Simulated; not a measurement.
# S2Cl8Sm4, a composed functional: a self-consistent calculation at fixed positions

Program: an electronic-structure code (development build), plane waves with its own PAW datasets. The cell is strained, with displaced atoms. It was generated, and needn't be a real material.

## Input

Lengths are in Å, energies in eV and positions fractional. Keys for the starting density, mixing and convergence are left out.

```yaml
crystal:
  lattice:
    - [0.124015, 6.524013, -0.084919]
    - [7.753284, -3.114627, 0.015072]
    - [1.037229, 0.111419, -6.995671]
  atoms:
    - { symbol: S, position: [0.920874, 0.02177, 0.735375] }
    - { symbol: S, position: [0.020707, 0.985993, 0.276481] }
    - { symbol: Cl, position: [0.256125, 0.792219, 0.957375] }
    - { symbol: Cl, position: [0.43463, 0.170536, 0.590887] }
    - { symbol: Cl, position: [0.715973, 0.153949, 0.061821] }
    - { symbol: Cl, position: [0.521136, 0.786993, 0.436065] }
    - { symbol: Cl, position: [0.139162, 0.42925, 0.706115] }
    - { symbol: Cl, position: [0.7218, 0.521472, 0.851315] }
    - { symbol: Cl, position: [0.884746, 0.562296, 0.308517] }
    - { symbol: Cl, position: [0.289811, 0.404508, 0.197258] }
    - { symbol: Sm, position: [0.30921, 0.221249, 0.923149] }
    - { symbol: Sm, position: [0.114604, 0.782218, 0.607901] }
    - { symbol: Sm, position: [0.719704, 0.817515, 0.087515] }
    - { symbol: Sm, position: [0.867079, 0.220445, 0.425495] }
kpoints:
  mp_grid: { grid: [3, 3, 3], shift: [0.0, 0.0, 0.5] }
magnetization:
  spin_polarized: false
scf:
  occupations: { method: fermi_dirac, width: 0.1495 }
  lower_state_search: standard
hamiltonian:
  pseudopotentials: { kind: paw }
  xc: { exchange: r2scan, correlation: pbe }
basis:
  ecutwfc: 500
```

## Result

- Free energy: -43522.8851 eV per cell, -3108.7775 eV per atom (its zero depends on the PAW datasets)
- Energy extrapolated to zero smearing: -43522.1380 eV per cell
- Valence electrons: 132
- k-points at the start of the run: 14
- Spin: not polarised

Electrons near each atom are the smooth valence density's integral over a sphere (radii in Å: S 1.32, Cl 1.28, Sm 1.40). The spheres may overlap, only waves up to 11 Å⁻¹ are summed, and the values aren't ionic charges.

| Atom | Electrons |
|---|---|
| S 1 | 5.39 |
| S 2 | 5.45 |
| Cl 3 | 6.26 |
| Cl 4 | 6.31 |
| Cl 5 | 6.28 |
| Cl 6 | 6.27 |
| Cl 7 | 6.28 |
| Cl 8 | 6.25 |
| Cl 9 | 6.26 |
| Cl 10 | 6.27 |
| Sm 11 | 13.51 |
| Sm 12 | 13.44 |
| Sm 13 | 13.56 |
| Sm 14 | 13.49 |

Long-wave Fourier components of the smooth valence density, as its integral over the cell times exp(-iG·r), in electrons:

| h k l | d, Å | Re | Im |
|---|---|---|---|
| 0 1 0 | 7.723 | 10.9 | -2.84 |
| 0 0 1 | 6.990 | 2.17 | 1.17 |
| 1 0 0 | 6.080 | 13.7 | 1.21 |
| 1 -1 0 | 5.935 | 6.16 | 1.25 |
| 0 1 1 | 5.617 | 2.40 | -1.55 |
| 0 1 -1 | 4.836 | -1.31 | 0.66 |
| 1 0 1 | 4.788 | 4.05 | 0.90 |
| 1 -1 -1 | 4.601 | 3.97 | 1.17 |
| 1 -1 1 | 4.451 | 38.0 | -3.95 |
| 1 0 -1 | 4.410 | -35.1 | -0.11 |
| 1 1 0 | 4.108 | -3.76 | 7.43 |
| 1 -2 0 | 3.976 | -2.07 | 7.07 |
| 0 2 0 | 3.862 | -28.5 | 3.84 |
| 1 1 1 | 3.772 | -23.2 | 7.63 |

This state isn't known to be the ground state.
